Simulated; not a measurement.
# SbC4O8, a composed functional: a self-consistent calculation at fixed positions

Program: an electronic-structure code (development build), plane waves with its own PAW datasets. The cell is a known structure type with other elements put in, then strained and with its atoms displaced. It was generated, and needn't be a real material.

## Input

Lengths are in Å, energies in eV and positions fractional. Keys for the starting density, mixing and convergence are left out.

```yaml
crystal:
  lattice:
    - [0.039412, 2.792835, -0.02992]
    - [5.480632, -1.316616, 0.050955]
    - [-0.637684, 1.464266, -6.921806]
  atoms:
    - { symbol: Sb, position: [0.004252, 0.989722, 0.002769] }
    - { symbol: C, position: [0.761713, 0.156948, 0.641543] }
    - { symbol: C, position: [0.231929, 0.842695, 0.358326] }
    - { symbol: C, position: [0.466792, 0.629624, 0.725615] }
    - { symbol: C, position: [0.535944, 0.358714, 0.284616] }
    - { symbol: O, position: [0.153931, 0.115414, 0.78044] }
    - { symbol: O, position: [0.862013, 0.898803, 0.212065] }
    - { symbol: O, position: [0.645578, 0.825598, 0.538265] }
    - { symbol: O, position: [0.35978, 0.171343, 0.457329] }
    - { symbol: O, position: [0.460486, 0.792997, 0.935084] }
    - { symbol: O, position: [0.528028, 0.190777, 0.077147] }
    - { symbol: O, position: [0.902849, 0.474081, 0.688773] }
    - { symbol: O, position: [0.087828, 0.515526, 0.315478] }
kpoints:
  mp_grid: { grid: [7, 4, 3], shift: [0.5, 0.0, 0.0] }
magnetization:
  spin_polarized: false
scf:
  occupations: { method: cold, width: 0.1084 }
  lower_state_search: "off"
hamiltonian:
  pseudopotentials: { kind: paw }
  xc: { exchange: r2scan, correlation: pbe }
basis:
  ecutwfc: 500
```

## Result

- Free energy: -12014.9267 eV per cell, -924.2251 eV per atom (its zero depends on the PAW datasets)
- Energy extrapolated to zero smearing: -12014.9269 eV per cell
- Valence electrons: 79
- k-points at the start of the run: 43
- Spin: not polarised

Electrons near each atom are the smooth valence density's integral over a sphere (radii in Å: Sb 1.40, C 1.06, O 0.95). The spheres may overlap, only waves up to 11 Å⁻¹ are summed, and the values aren't ionic charges.

| Atom | Electrons |
|---|---|
| Sb 1 | 16.96 |
| C 2 | 3.45 |
| C 3 | 3.39 |
| C 4 | 3.65 |
| C 5 | 3.70 |
| O 6 | 5.98 |
| O 7 | 6.20 |
| O 8 | 5.59 |
| O 9 | 5.64 |
| O 10 | 6.14 |
| O 11 | 6.11 |
| O 12 | 5.66 |
| O 13 | 5.65 |

Long-wave Fourier components of the smooth valence density, as its integral over the cell times exp(-iG·r), in electrons:

| h k l | d, Å | Re | Im |
|---|---|---|---|
| 0 0 1 | 6.901 | 4.65 | -0.65 |
| 0 1 0 | 5.470 | 17.8 | 0.16 |
| 0 1 -1 | 4.516 | 13.2 | 2.37 |
| 0 1 1 | 4.089 | 14.1 | 0.18 |
| 0 0 2 | 3.451 | 3.39 | -0.58 |
| 0 1 -2 | 3.062 | 19.3 | 3.26 |
| 0 1 2 | 2.793 | 11.9 | 0.42 |
| 0 2 0 | 2.735 | 4.62 | 0.65 |
| 1 0 0 | 2.675 | 3.58 | -0.44 |
| 1 0 1 | 2.671 | 3.97 | -0.79 |
| 1 -1 1 | 2.659 | 2.63 | -0.28 |
| 0 2 -1 | 2.636 | -3.04 | 1.15 |
| 1 -1 0 | 2.613 | 6.44 | -0.79 |
| 0 2 1 | 2.458 | 11.6 | -0.15 |

This state isn't known to be the ground state.
